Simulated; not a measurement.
# Ba2Ag4S4, PBEsol: a self-consistent calculation at fixed positions

Program: an electronic-structure code (development build), plane waves with its own PAW datasets. The cell is a known structure type with other elements put in, at an estimated volume, with no exact symmetry. It was generated, and needn't be a real material.

## Input

Lengths are in Å, energies in eV and positions fractional. Keys for the starting density, mixing and convergence are left out.

```yaml
crystal:
  lattice:
    - [6.72519892, 4.02966161, -0.01815626]
    - [-2.11648749, 3.81272977, 0.00803278]
    - [4.39936559, 0.11128009, 7.10947178]
  atoms:
    - { symbol: Ba, position: [0.014494, 0.981, 0.018139] }
    - { symbol: Ba, position: [0.526055, 0.466605, 0.985222] }
    - { symbol: Ag, position: [0.363324, 0.30013, 0.590781] }
    - { symbol: Ag, position: [0.858354, 0.802675, 0.587836] }
    - { symbol: Ag, position: [0.130554, 0.161531, 0.364932] }
    - { symbol: Ag, position: [0.680761, 0.685845, 0.361774] }
    - { symbol: S, position: [0.064459, 0.513282, 0.219378] }
    - { symbol: S, position: [0.516876, 0.156234, 0.257625] }
    - { symbol: S, position: [0.46367, 0.897008, 0.76531] }
    - { symbol: S, position: [0.96725, 0.390842, 0.7555] }
kpoints:
  mp_grid: { grid: [3, 4, 3], shift: [0.0, 0.5, 0.0] }
magnetization:
  spin_polarized: false
scf:
  occupations: { method: fermi_dirac, width: 0.1212 }
  lower_state_search: "off"
hamiltonian:
  pseudopotentials: { kind: paw }
  xc: pbesol
basis:
  ecutwfc: 420
```

## Result

- Free energy: -45361.4018 eV per cell, -4536.1402 eV per atom (its zero depends on the PAW datasets)
- Energy extrapolated to zero smearing: -45361.4008 eV per cell
- Valence electrons: 120
- k-points at the start of the run: 18
- Spin: not polarised

Electrons near each atom are the smooth valence density's integral over a sphere (radii in Å: Ba 1.40, Ag 1.40, S 1.32). The spheres may overlap, only waves up to 11 Å⁻¹ are summed, and the values aren't ionic charges.

| Atom | Electrons |
|---|---|
| Ba 1 | 7.45 |
| Ba 2 | 7.42 |
| Ag 3 | 18.00 |
| Ag 4 | 17.95 |
| Ag 5 | 18.06 |
| Ag 6 | 17.93 |
| S 7 | 5.43 |
| S 8 | 5.32 |
| S 9 | 5.25 |
| S 10 | 5.21 |

Long-wave Fourier components of the smooth valence density, as the integral over the cell of the density times exp(-iG·r), in electrons:

| h k l | d, Å | Re | Im |
|---|---|---|---|
| 0 0 1 | 7.122 | -35.3 | -7.89 |
| 1 0 0 | 6.880 | 3.79 | 2.36 |
| 1 0 1 | 6.852 | -0.97 | -6.89 |
| 0 1 0 | 4.172 | 0.70 | -2.63 |
| 0 1 -1 | 4.163 | -0.85 | 0.05 |
| 1 0 -1 | 4.070 | -2.83 | 2.00 |
| 1 0 2 | 4.052 | -2.85 | 1.13 |
| 2 0 1 | 3.918 | -19.9 | -4.64 |
| 1 1 0 | 3.864 | -28.7 | -0.44 |
| 1 -1 1 | 3.756 | -29.9 | -3.79 |
| 0 0 2 | 3.561 | 3.69 | 2.19 |
| 2 0 0 | 3.440 | 4.90 | 0.42 |
| 2 0 2 | 3.426 | 43.7 | 7.99 |
| 1 1 1 | 3.397 | 7.08 | -2.18 |

This state isn't known to be the ground state.
